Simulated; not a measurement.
# Y4Pt4Ga4, PBE: a self-consistent calculation at fixed positions

Program: an electronic-structure code (development build), plane waves with its own PAW datasets. The cell is a known structure type with other elements put in, then strained and with its atoms displaced. It was generated, and needn't be a real material.

## Input

Lengths are in Å, energies in eV and positions fractional. Keys for the starting density, mixing and convergence are left out.

```yaml
crystal:
  lattice:
    - [7.011494, 0.025311, 0.189099]
    - [0.016167, 4.427065, 0.029205]
    - [0.209253, 0.050596, 7.823227]
  atoms:
    - { symbol: "Y", position: [0.983817, 0.217059, 0.693994] }
    - { symbol: "Y", position: [0.511212, 0.775496, 0.160889] }
    - { symbol: "Y", position: [0.443628, 0.235322, 0.830414] }
    - { symbol: "Y", position: [0.036685, 0.815192, 0.283848] }
    - { symbol: Pt, position: [0.205873, 0.248701, 0.098595] }
    - { symbol: Pt, position: [0.293627, 0.723081, 0.619268] }
    - { symbol: Pt, position: [0.727552, 0.236683, 0.408378] }
    - { symbol: Pt, position: [0.781024, 0.737177, 0.897571] }
    - { symbol: Ga, position: [0.342428, 0.241128, 0.386657] }
    - { symbol: Ga, position: [0.158878, 0.763229, 0.88837] }
    - { symbol: Ga, position: [0.818564, 0.197721, 0.083223] }
    - { symbol: Ga, position: [0.669122, 0.788451, 0.604442] }
kpoints:
  mp_grid: { grid: [3, 4, 3], shift: [0.0, 0.0, 0.0] }
magnetization:
  spin_polarized: false
scf:
  occupations: { method: fermi_dirac }
  lower_state_search: "off"
hamiltonian:
  pseudopotentials: { kind: paw }
  xc: pbe
basis:
  ecutwfc: 420
```

## Result

- Free energy: -80629.4378 eV per cell, -6719.1198 eV per atom (its zero depends on the PAW datasets)
- Energy extrapolated to zero smearing: -80629.3197 eV per cell
- Valence electrons: 168
- k-points at the start of the run: 19
- Spin: not polarised

Electrons near each atom are the smooth valence density's integral over a sphere (radii in Å: Y 1.40, Pt 1.40, Ga 1.40). The spheres may overlap, only waves up to 11 Å⁻¹ are summed, and the values aren't ionic charges.

| Atom | Electrons |
|---|---|
| Y 1 | 8.88 |
| Y 2 | 8.93 |
| Y 3 | 9.01 |
| Y 4 | 8.94 |
| Pt 5 | 17.20 |
| Pt 6 | 17.09 |
| Pt 7 | 16.99 |
| Pt 8 | 17.15 |
| Ga 9 | 12.12 |
| Ga 10 | 12.50 |
| Ga 11 | 12.22 |
| Ga 12 | 12.19 |

Long-wave Fourier components of the smooth valence density, as its integral over the cell times exp(-iG·r), in electrons:

| h k l | d, Å | Re | Im |
|---|---|---|---|
| 0 0 1 | 7.814 | 6.12 | 3.75 |
| 1 0 0 | 7.004 | 0.30 | -1.73 |
| 1 0 1 | 5.360 | 15.9 | -1.87 |
| 1 0 -1 | 5.082 | 15.5 | -1.92 |
| 0 1 0 | 4.427 | 11.8 | -0.50 |
| 0 0 2 | 3.907 | 7.44 | -1.38 |
| 0 1 1 | 3.873 | -31.2 | -2.68 |
| 0 1 -1 | 3.831 | 32.9 | 6.35 |
| 1 1 0 | 3.753 | 2.31 | 4.07 |
| 1 -1 0 | 3.731 | 3.45 | 6.64 |
| 2 0 0 | 3.502 | -41.7 | 2.06 |
| 1 0 2 | 3.493 | -13.1 | 10.5 |
| 1 1 1 | 3.437 | -11.5 | -2.69 |
| 1 -1 1 | 3.390 | 11.5 | -4.84 |

This state isn't known to be the ground state.
